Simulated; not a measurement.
# Lu2Sb2O4H4, a composed functional: a self-consistent calculation at fixed positions

Program: an electronic-structure code (development build), plane waves with its own PAW datasets. The cell is a known structure type with other elements put in, at an estimated volume. It was generated, and needn't be a real material.

## Input

Lengths are in Å, energies in eV and positions fractional. Keys for the starting density, mixing and convergence are left out.

```yaml
crystal:
  lattice:
    - [6.298948, 0.0, 0.0]
    - [0.0, 3.578663, 0.0]
    - [-1.717724, 0.0, 6.448428]
  atoms:
    - { symbol: Lu, position: [0.27931, 0.25, 0.10637] }
    - { symbol: Lu, position: [0.72069, 0.75, 0.89363] }
    - { symbol: Sb, position: [0.2271, 0.75, 0.4222] }
    - { symbol: Sb, position: [0.7729, 0.25, 0.5778] }
    - { symbol: O, position: [0.1052, 0.75, 0.906] }
    - { symbol: O, position: [0.8948, 0.25, 0.094] }
    - { symbol: H, position: [0.131, 0.75, 0.7645] }
    - { symbol: H, position: [0.869, 0.25, 0.2355] }
    - { symbol: O, position: [0.5412, 0.75, 0.1582] }
    - { symbol: O, position: [0.4588, 0.25, 0.8418] }
    - { symbol: H, position: [0.6442, 0.75, 0.2996] }
    - { symbol: H, position: [0.3558, 0.25, 0.7004] }
kpoints:
  mp_grid: { grid: [3, 5, 3], shift: [0.0, 0.0, 0.0] }
magnetization:
  spin_polarized: false
scf:
  occupations: { method: methfessel_paxton, width: 0.033 }
  lower_state_search: "off"
hamiltonian:
  pseudopotentials: { kind: paw }
  xc: { exchange: { rpw86: 0.6, slater: 0.4 }, correlation: pbe }
basis:
  ecutwfc: 420
```

## Result

- Free energy: -44476.3455 eV per cell, -3706.3621 eV per atom (its zero depends on the PAW datasets)
- Energy extrapolated to zero smearing: -44476.3453 eV per cell
- Valence electrons: 108
- k-points at the start of the run: 15
- Spin: not polarised

Electrons near each atom are the smooth valence density's integral over a sphere (radii in Å: Lu 1.40, Sb 1.40, O 0.95, H 0.66). The spheres may overlap, only waves up to 11 Å⁻¹ are summed, and the values aren't ionic charges.

| Atom | Electrons |
|---|---|
| Lu 1 | 23.00 |
| Lu 2 | 23.00 |
| Sb 3 | 13.12 |
| Sb 4 | 13.12 |
| O 5 | 5.83 |
| O 6 | 5.83 |
| H 7 | 0.98 |
| H 8 | 0.98 |
| O 9 | 5.82 |
| O 10 | 5.82 |
| H 11 | 0.99 |
| H 12 | 0.99 |

Long-wave Fourier components of the smooth valence density, as its integral over the cell times exp(-iG·r), in electrons:

| h k l | d, Å | Re | Im |
|---|---|---|---|
| 0 0 1 | 6.448 | 27.6 | 0.00 |
| 1 0 0 | 6.087 | -6.38 | 0.00 |
| 1 0 -1 | 5.135 | 21.6 | 0.00 |
| 1 0 1 | 3.948 | -33.0 | 0.00 |
| 0 0 2 | 3.224 | 16.4 | 0.00 |
| 1 0 -2 | 3.212 | 18.0 | 0.00 |
| 0 1 1 | 3.129 | -10.7 | 0.00 |
| 0 1 -1 | 3.129 | 10.7 | 0.00 |
| 1 1 0 | 3.085 | -13.1 | 0.00 |
| 1 -1 0 | 3.085 | 13.1 | 0.00 |
| 2 0 -1 | 3.075 | -10.4 | 0.00 |
| 2 0 0 | 3.043 | -40.1 | 0.00 |
| 1 1 -1 | 2.936 | -30.3 | 0.00 |
| 1 -1 -1 | 2.936 | 30.3 | 0.00 |

This state isn't known to be the ground state.
